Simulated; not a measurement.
# OsTm, PBE: a self-consistent calculation at fixed positions

Program: an electronic-structure code (development build), plane waves with its own PAW datasets. The cell is a known structure type with other elements put in, at an estimated volume. It was generated, and needn't be a real material.

## Input

Lengths are in Å, energies in eV and positions fractional. Keys for the starting density, mixing and convergence are left out.

```yaml
crystal:
  lattice:
    - [0.0, 2.561484, 2.561484]
    - [2.561484, 0.0, 2.561484]
    - [2.561484, 2.561484, 0.0]
  atoms:
    - { symbol: Os, position: [0.0, 0.0, 0.0] }
    - { symbol: Tm, position: [0.5, 0.5, 0.5] }
kpoints:
  mp_grid: { grid: [6, 6, 6], shift: [0.0, 0.0, 0.0] }
magnetization:
  spin_polarized: false
scf:
  occupations: { method: cold, width: 0.1033 }
  lower_state_search: "off"
hamiltonian:
  pseudopotentials: { kind: paw }
  xc: pbe
basis:
  ecutwfc: 420
```

## Result

- Free energy: -24292.9037 eV per cell, -12146.4519 eV per atom (its zero depends on the PAW datasets)
- Energy extrapolated to zero smearing: -24292.9010 eV per cell
- Valence electrons: 39
- k-points at the start of the run: 16
- Spin: not polarised

Electrons near each atom are the smooth valence density's integral over a sphere (radii in Å: Os 1.40, Tm 1.40). The spheres may overlap, only waves up to 11 Å⁻¹ are summed, and the values aren't ionic charges.

| Atom | Electrons |
|---|---|
| Os 1 | 15.28 |
| Tm 2 | 21.75 |

Long-wave Fourier components of the smooth valence density, as its integral over the cell times exp(-iG·r), in electrons:

| h k l | d, Å | Re | Im |
|---|---|---|---|
| 0 0 1 | 2.958 | -6.63 | 0.00 |
| 0 1 0 | 2.958 | -6.63 | 0.00 |
| 1 0 0 | 2.958 | -6.63 | 0.00 |
| 1 1 1 | 2.958 | -6.63 | 0.00 |
| 0 1 1 | 2.562 | 21.8 | 0.00 |
| 1 0 1 | 2.562 | 21.8 | 0.00 |
| 1 1 0 | 2.562 | 21.8 | 0.00 |
| 1 2 1 | 1.811 | 14.5 | 0.00 |
| 2 1 1 | 1.811 | 14.5 | 0.00 |
| 0 1 -1 | 1.811 | 14.5 | 0.00 |
| 1 0 -1 | 1.811 | 14.5 | 0.00 |
| 1 1 2 | 1.811 | 14.5 | 0.00 |
| 1 -1 0 | 1.811 | 14.5 | 0.00 |
| 0 1 2 | 1.545 | -5.59 | 0.00 |

This state isn't known to be the ground state.
